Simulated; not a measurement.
# Sc4Rh6Si4, a composed functional: a self-consistent calculation at fixed positions

Program: an electronic-structure code (development build), plane waves with its own PAW datasets. The cell is a known structure type with other elements put in, at an estimated volume. It was generated, and needn't be a real material.

## Input

Lengths are in Å, energies in eV and positions fractional. Keys for the starting density, mixing and convergence are left out.

```yaml
crystal:
  lattice:
    - [6.261672, 0.0, 0.0]
    - [0.0, 8.561175, 0.0]
    - [0.0, 0.0, 3.977061]
  atoms:
    - { symbol: Sc, position: [0.391, 0.16984, 0.0] }
    - { symbol: Sc, position: [0.609, 0.83016, 0.0] }
    - { symbol: Sc, position: [0.891, 0.33016, 0.0] }
    - { symbol: Sc, position: [0.109, 0.66984, 0.0] }
    - { symbol: Rh, position: [0.19141, 0.41333, 0.5] }
    - { symbol: Rh, position: [0.80859, 0.58667, 0.5] }
    - { symbol: Rh, position: [0.69141, 0.08667, 0.5] }
    - { symbol: Rh, position: [0.30859, 0.91333, 0.5] }
    - { symbol: Rh, position: [0.0, 0.0, 0.0] }
    - { symbol: Rh, position: [0.5, 0.5, 0.0] }
    - { symbol: Si, position: [0.0753, 0.1501, 0.5] }
    - { symbol: Si, position: [0.9247, 0.8499, 0.5] }
    - { symbol: Si, position: [0.5753, 0.3499, 0.5] }
    - { symbol: Si, position: [0.4247, 0.6501, 0.5] }
kpoints:
  mp_grid: { grid: [3, 2, 5], shift: [0.5, 0.0, 0.0] }
magnetization:
  spin_polarized: false
scf:
  occupations: { method: methfessel_paxton, width: 0.0991 }
  lower_state_search: "off"
hamiltonian:
  pseudopotentials: { kind: paw }
  xc: { exchange: b88, correlation: none }
basis:
  ecutwfc: 420
```

## Result

- Free energy: -49099.4222 eV per cell, -3507.1016 eV per atom (its zero depends on the PAW datasets)
- Energy extrapolated to zero smearing: -49099.4256 eV per cell
- Valence electrons: 162
- k-points at the start of the run: 12
- Spin: not polarised

Electrons near each atom are the smooth valence density's integral over a sphere (radii in Å: Sc 1.40, Rh 1.40, Si 1.40). The spheres may overlap, only waves up to 11 Å⁻¹ are summed, and the values aren't ionic charges.

| Atom | Electrons |
|---|---|
| Sc 1 | 9.68 |
| Sc 2 | 9.68 |
| Sc 3 | 9.68 |
| Sc 4 | 9.68 |
| Rh 5 | 16.52 |
| Rh 6 | 16.52 |
| Rh 7 | 16.52 |
| Rh 8 | 16.52 |
| Rh 9 | 16.67 |
| Rh 10 | 16.67 |
| Si 11 | 4.02 |
| Si 12 | 4.02 |
| Si 13 | 4.02 |
| Si 14 | 4.02 |

Long-wave Fourier components of the smooth valence density, as its integral over the cell times exp(-iG·r), in electrons:

| h k l | d, Å | Re | Im |
|---|---|---|---|
| 1 1 0 | 5.054 | 3.26 | 0.00 |
| 1 -1 0 | 5.054 | 3.26 | 0.00 |
| 0 2 0 | 4.281 | 31.6 | 0.00 |
| 0 0 1 | 3.977 | -2.75 | 0.00 |
| 1 2 0 | 3.534 | 22.0 | 0.00 |
| 1 -2 0 | 3.534 | -22.0 | 0.00 |
| 2 0 0 | 3.131 | -2.64 | 0.00 |
| 1 1 1 | 3.125 | 23.6 | 0.00 |
| 1 1 -1 | 3.125 | 23.6 | 0.00 |
| 1 -1 1 | 3.125 | 23.6 | 0.00 |
| 1 -1 -1 | 3.125 | 23.6 | 0.00 |
| 2 1 0 | 2.940 | 3.70 | 0.00 |
| 2 -1 0 | 2.940 | -3.70 | 0.00 |
| 0 2 1 | 2.914 | -10.2 | 0.00 |

This state isn't known to be the ground state.
